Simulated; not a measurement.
# Ni2LaB2, r2SCAN: a self-consistent calculation at fixed positions

Program: an electronic-structure code (development build), plane waves with its own PAW datasets. The cell is a known structure type with other elements put in, then strained and with its atoms displaced. It was generated, and needn't be a real material.

## Input

Lengths are in Å, energies in eV and positions fractional. Keys for the starting density, mixing and convergence are left out.

```yaml
crystal:
  lattice:
    - [-0.0142, 3.738036, 0.06389]
    - [3.654409, -0.0142, 0.00931]
    - [1.807523, 1.775577, -4.993331]
  atoms:
    - { symbol: Ni, position: [0.777324, 0.222868, 0.514475] }
    - { symbol: Ni, position: [0.277709, 0.743094, 0.499726] }
    - { symbol: La, position: [0.021115, 0.033258, 0.94355] }
    - { symbol: B, position: [0.404655, 0.321964, 0.269995] }
    - { symbol: B, position: [0.670361, 0.659703, 0.728655] }
kpoints:
  mp_grid: { grid: [5, 5, 4], shift: [0.0, 0.5, 0.0] }
magnetization:
  spin_polarized: false
scf:
  occupations: { method: gaussian, width: 0.0522 }
  lower_state_search: "off"
hamiltonian:
  pseudopotentials: { kind: paw }
  xc: r2scan
basis:
  ecutwfc: 500
```

## Result

- Free energy: -18268.9053 eV per cell, -3653.7811 eV per atom (its zero depends on the PAW datasets)
- Energy extrapolated to zero smearing: -18268.9021 eV per cell
- Valence electrons: 53
- k-points at the start of the run: 51
- Spin: not polarised

Electrons near each atom are the smooth valence density's integral over a sphere (radii in Å: Ni 1.38, La 1.40, B 1.15). The spheres may overlap, only waves up to 11 Å⁻¹ are summed, and the values aren't ionic charges.

| Atom | Electrons |
|---|---|
| Ni 1 | 18.09 |
| Ni 2 | 18.04 |
| La 3 | 8.31 |
| B 4 | 2.58 |
| B 5 | 2.79 |

Long-wave Fourier components of the smooth valence density, as its integral over the cell times exp(-iG·r), in electrons:

| h k l | d, Å | Re | Im |
|---|---|---|---|
| 0 0 1 | 5.028 | -25.9 | 4.04 |
| 1 0 0 | 3.542 | 2.84 | -0.08 |
| 1 0 1 | 3.464 | 1.47 | 1.91 |
| 0 1 0 | 3.440 | 5.10 | -0.90 |
| 0 1 1 | 3.429 | 1.73 | 0.50 |
| 1 -1 0 | 2.623 | -19.3 | 6.62 |
| 1 1 1 | 2.602 | -20.1 | 2.44 |
| 1 0 -1 | 2.539 | 5.26 | -1.83 |
| 0 0 2 | 2.514 | 24.6 | -0.45 |
| 0 1 -1 | 2.477 | 1.28 | -1.73 |
| 0 1 2 | 2.464 | 2.83 | 1.29 |
| 1 0 2 | 2.454 | 5.77 | 0.48 |
| 1 -1 -1 | 2.345 | 25.4 | -6.22 |
| 1 1 0 | 2.338 | 25.2 | -2.25 |

This state isn't known to be the ground state.
